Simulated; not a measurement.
# MoO2F2, PBE with spin-orbit coupling: a self-consistent calculation at fixed positions

Program: an electronic-structure code (development build), plane waves with its own PAW datasets. The cell is a known structure type with other elements put in, at an estimated volume. It was generated, and needn't be a real material.

## Input

Lengths are in Å, energies in eV and positions fractional. Keys for the starting density, mixing and convergence are left out.

```yaml
crystal:
  lattice:
    - [3.999463, 0.0, 0.0]
    - [-1.999732, 3.463644, 0.0]
    - [-1.999732, 1.154548, 4.973817]
  atoms:
    - { symbol: Mo, position: [0.0, 0.0, 0.0], spin: 2, spin_axis: [-0.36467, 0.21054, 0.90702] }
    - { symbol: O, position: [0.122, 0.878, 0.366] }
    - { symbol: O, position: [0.878, 0.122, 0.634] }
    - { symbol: F, position: [0.294, 0.706, 0.882] }
    - { symbol: F, position: [0.706, 0.294, 0.118] }
kpoints:
  mp_grid: { grid: [5, 5, 4], shift: [0.5, 0.5, 0.0] }
magnetization:
  noncollinear: true
  spin_orbit: true
scf:
  occupations: { method: fermi_dirac }
hamiltonian:
  pseudopotentials: { kind: paw_fr }
  xc: pbe
basis:
  ecutwfc: 420
```

## Result

- Free energy: -7704.2821 eV per cell, -1540.8564 eV per atom (its zero depends on the PAW datasets)
- Energy extrapolated to zero smearing: -7704.2345 eV per cell
- Valence electrons: 40
- k-points at the start of the run: 51
- Spin: spinor wavefunctions
- Total spin moment of the cell: about (0.0, 0.0, 0.0) μB

Electrons near each atom are the smooth valence density's integral over a sphere (radii in Å: Mo 1.40, O 0.95, F 0.96). The spheres may overlap, only waves up to 11 Å⁻¹ are summed, and the values aren't ionic charges. The spin moments are the program's own, under a smooth weight round each atom that overlaps its neighbours', so an atom can show some of a neighbour's spin and they needn't add up to the total.

| Atom | Electrons | Spin moment (x, y, z), μB |
|---|---|---|
| Mo 1 | 12.80 | 0.00, 0.00, 0.33 |
| O 2 | 5.50 | 0.00, 0.00, -0.19 |
| O 3 | 5.50 | 0.00, 0.00, -0.19 |
| F 4 | 6.61 | 0.00, 0.00, 0.02 |
| F 5 | 6.61 | 0.00, 0.00, 0.02 |

Long-wave Fourier components of the smooth valence density, as its integral over the cell times exp(-iG·r), in electrons:

| h k l | d, Å | Re | Im |
|---|---|---|---|
| 0 0 1 | 4.974 | 12.7 | 0.00 |
| 0 1 0 | 3.374 | 12.0 | 0.00 |
| 1 -1 -1 | 3.374 | 12.0 | 0.00 |
| 1 0 0 | 3.374 | 12.0 | 0.00 |
| 0 1 1 | 3.142 | -1.22 | 0.00 |
| 1 -1 0 | 3.142 | -1.22 | 0.00 |
| 1 0 -1 | 3.142 | -1.22 | 0.00 |
| 0 1 -1 | 2.538 | 2.91 | 0.00 |
| 1 -1 -2 | 2.538 | 2.90 | 0.00 |
| 1 0 1 | 2.538 | 2.91 | 0.00 |
| 0 0 2 | 2.487 | 5.70 | 0.00 |
| 0 1 2 | 2.261 | -8.85 | 0.00 |
| 1 0 -2 | 2.261 | -8.85 | 0.00 |
| 1 -1 1 | 2.261 | -8.85 | 0.00 |

This state isn't known to be the ground state.
